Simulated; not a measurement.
# Cd4Tm2, PBE: a self-consistent calculation at fixed positions

Program: an electronic-structure code (development build), plane waves with its own PAW datasets. The cell is a known structure type with other elements put in, then strained and with its atoms displaced. It was generated, and needn't be a real material.

## Input

Lengths are in Å, energies in eV and positions fractional. Keys for the starting density, mixing and convergence are left out.

```yaml
crystal:
  lattice:
    - [-2.510112, 3.98873, 4.014788]
    - [4.895604, -0.130603, 0.046745]
    - [2.305383, 3.852663, -4.00979]
  atoms:
    - { symbol: Cd, position: [0.205323, 0.172596, 0.863361] }
    - { symbol: Cd, position: [0.628527, 0.156514, 0.296483] }
    - { symbol: Cd, position: [0.791906, 0.827805, 0.139324] }
    - { symbol: Cd, position: [0.363721, 0.829545, 0.712032] }
    - { symbol: Tm, position: [0.812857, 0.570083, 0.685271] }
    - { symbol: Tm, position: [0.196693, 0.427883, 0.310122] }
kpoints:
  mp_grid: { grid: [3, 4, 3], shift: [0.0, 0.0, 0.0] }
magnetization:
  spin_polarized: false
scf:
  occupations: { method: fermi_dirac }
  lower_state_search: "off"
hamiltonian:
  pseudopotentials: { kind: paw }
  xc: pbe
basis:
  ecutwfc: 420
```

## Result

- Free energy: -58842.3372 eV per cell, -9807.0562 eV per atom (its zero depends on the PAW datasets)
- Energy extrapolated to zero smearing: -58841.9385 eV per cell
- Valence electrons: 126
- k-points at the start of the run: 19
- Spin: not polarised

Electrons near each atom are the smooth valence density's integral over a sphere (radii in Å: Cd 1.40, Tm 1.40). The spheres may overlap, only waves up to 11 Å⁻¹ are summed, and the values aren't ionic charges.

| Atom | Electrons |
|---|---|
| Cd 1 | 18.84 |
| Cd 2 | 18.83 |
| Cd 3 | 18.84 |
| Cd 4 | 18.83 |
| Tm 5 | 20.78 |
| Tm 6 | 20.77 |

Long-wave Fourier components of the smooth valence density, as its integral over the cell times exp(-iG·r), in electrons:

| h k l | d, Å | Re | Im |
|---|---|---|---|
| 1 0 0 | 5.627 | 0.09 | -0.93 |
| 0 0 1 | 5.615 | -1.82 | -0.17 |
| 1 -1 0 | 4.250 | 2.90 | 0.82 |
| 0 1 0 | 4.219 | -1.48 | 0.50 |
| 1 -1 -1 | 4.146 | -5.61 | 2.16 |
| 0 1 1 | 4.053 | -1.50 | -0.86 |
| 1 0 -1 | 4.035 | -8.39 | -2.36 |
| 1 0 1 | 3.917 | 20.4 | 0.50 |
| 0 1 -1 | 2.950 | 31.7 | 1.03 |
| 1 -1 1 | 2.936 | 50.6 | -0.66 |
| 2 -1 0 | 2.915 | 52.4 | -1.84 |
| 2 -1 -1 | 2.903 | -28.8 | 1.35 |
| 1 1 0 | 2.885 | -33.9 | 0.90 |
| 1 -1 -2 | 2.835 | 29.4 | -0.89 |

This state isn't known to be the ground state.
